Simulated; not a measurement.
# Se2CrRb, a composed functional: a self-consistent calculation at fixed positions

Program: an electronic-structure code (development build), plane waves with its own PAW datasets. The cell is a known structure type with other elements put in, then strained and with its atoms displaced. It was generated, and needn't be a real material.

## Input

Lengths are in Å, energies in eV and positions fractional. Keys for the starting density, mixing and convergence are left out.

```yaml
crystal:
  lattice:
    - [-0.009397, 3.738691, -0.004787]
    - [3.269126, -1.877484, 0.023946]
    - [-1.139671, 1.881364, -7.293012]
  atoms:
    - { symbol: Se, position: [0.718452, 0.710064, 0.176678] }
    - { symbol: Se, position: [0.213765, 0.271069, 0.787551] }
    - { symbol: Cr, position: [0.530828, 0.000428, 0.983032], spin: 3.0 }
    - { symbol: Rb, position: [0.003927, 0.480295, 0.527952] }
kpoints:
  mp_grid: { grid: [3, 3, 2], shift: [0, 0, 0] }
magnetization:
  spin_polarized: true
scf:
  occupations: { method: fermi_dirac, width: 0.0659 }
hamiltonian:
  pseudopotentials: { kind: paw }
  xc:
    exchange: pbe
    correlation: pbe
    exx: [{ coeff: 0.247, omega: 0.481 }, { coeff: 0.077 }]
basis:
  ecutwfc: 420
```

## Result

The hybrid ran on the mesh above. Its free energy and density were then corrected to a 6×6×3 mesh, by adding the change that a PBE run showed between the two meshes.

- Free energy: -17590.3169 eV per cell, -4397.5792 eV per atom (its zero depends on the PAW datasets)
- Valence electrons: 55
- k-points at the start of the run: 10
- Spin: collinear
- Total spin moment of the cell: about 3.0 μB

Electrons near each atom are the smooth valence density's integral over a sphere (radii in Å: Se 1.40, Cr 1.40, Rb 1.40). The spheres may overlap, only waves up to 11 Å⁻¹ are summed, and the values aren't ionic charges. The spin moments are the program's own, from other spheres that don't overlap.

| Atom | Electrons | Spin moment, μB |
|---|---|---|
| Se 1 | 15.16 | -0.14 |
| Se 2 | 15.30 | -0.10 |
| Cr 3 | 13.15 | 2.99 |
| Rb 4 | 7.62 | -0.01 |

Long-wave Fourier components of the smooth valence density, as its integral over the cell times exp(-iG·r), in electrons:

| h k l | d, Å | Re | Im |
|---|---|---|---|
| 0 0 1 | 7.283 | 15.4 | 3.83 |
| 0 0 2 | 3.642 | -3.37 | -3.76 |
| 0 1 0 | 3.222 | 0.88 | -0.88 |
| 1 -1 1 | 3.220 | -2.25 | 0.25 |
| 1 0 0 | 3.204 | -4.65 | 1.79 |
| 0 1 -1 | 3.139 | -8.49 | 1.43 |
| 1 -1 0 | 3.109 | 7.99 | 5.82 |
| 1 0 1 | 3.100 | 6.27 | 8.45 |
| 1 -1 2 | 2.804 | -29.4 | -5.19 |
| 1 0 -1 | 2.790 | -31.6 | 0.15 |
| 0 1 1 | 2.786 | 30.2 | 3.78 |
| 0 1 -2 | 2.632 | -4.22 | -1.78 |
| 1 -1 -1 | 2.598 | 5.65 | 2.99 |
| 1 0 2 | 2.596 | 5.91 | 3.94 |

This state isn't known to be the ground state.
